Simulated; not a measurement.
# SiO4, LDA: a self-consistent calculation at fixed positions

Program: an electronic-structure code (development build), plane waves with its own PAW datasets. The system is an isolated atom, molecule or cluster in a periodic box.

## Input

Lengths are in Å, energies in eV and positions fractional. Keys for the starting density, mixing and convergence are left out.

```yaml
crystal:
  lattice:
    - [13.641076, 0.0, 0.0]
    - [0.0, 13.641076, 0.0]
    - [0.0, 0.0, 13.641076]
  atoms:
    - { symbol: Si, position: [0.5, 0.5, 0.5] }
    - { symbol: O, position: [0.5, 0.411809005, 0.423074256] }
    - { symbol: O, position: [0.5, 0.588190995, 0.423074256] }
    - { symbol: O, position: [0.588190995, 0.5, 0.576925744] }
    - { symbol: O, position: [0.411809005, 0.5, 0.576925744] }
kpoints:
  mp_grid: { grid: [1, 1, 1], shift: [0.0, 0.0, 0.0] }
magnetization:
  spin_polarized: false
scf:
  occupations: { method: fermi_dirac }
  lower_state_search: "off"
hamiltonian:
  pseudopotentials: { kind: paw }
  xc: lda
basis:
  ecutwfc: 420
```

## Result

- Free energy: -2818.8601 eV per cell, -563.7720 eV per atom (its zero depends on the PAW datasets)
- Energy extrapolated to zero smearing: -2818.6721 eV per cell
- Valence electrons: 28
- k-points at the start of the run: 1
- Spin: not polarised

Electrons near each atom are the smooth valence density's integral over a sphere (radii in Å: Si 1.40, O 0.95). The spheres may overlap, only waves up to 11 Å⁻¹ are summed, and the values aren't ionic charges.

| Atom | Electrons |
|---|---|
| Si 1 | 7.84 |
| O 2 | 5.46 |
| O 3 | 5.46 |
| O 4 | 5.46 |
| O 5 | 5.46 |

Long-wave Fourier components of the smooth valence density, as its integral over the cell times exp(-iG·r), in electrons:

| h k l | d, Å | Re | Im |
|---|---|---|---|
| 0 0 1 | 13.641 | -24.6 | 0.00 |
| 0 1 0 | 13.641 | -25.5 | 0.00 |
| 1 0 0 | 13.641 | -25.5 | 0.00 |
| 0 1 1 | 9.646 | 22.4 | -0.84 |
| 0 1 -1 | 9.646 | 22.4 | 0.84 |
| 1 0 1 | 9.646 | 22.4 | 0.84 |
| 1 0 -1 | 9.646 | 22.4 | -0.84 |
| 1 1 0 | 9.646 | 23.2 | 0.00 |
| 1 -1 0 | 9.646 | 23.2 | 0.00 |
| 1 1 1 | 7.876 | -20.4 | 0.00 |
| 1 1 -1 | 7.876 | -20.4 | 0.00 |
| 1 -1 1 | 7.876 | -20.4 | 0.00 |
| 1 -1 -1 | 7.876 | -20.4 | 0.00 |
| 0 0 2 | 6.821 | 15.6 | 0.00 |

This state isn't known to be the ground state.
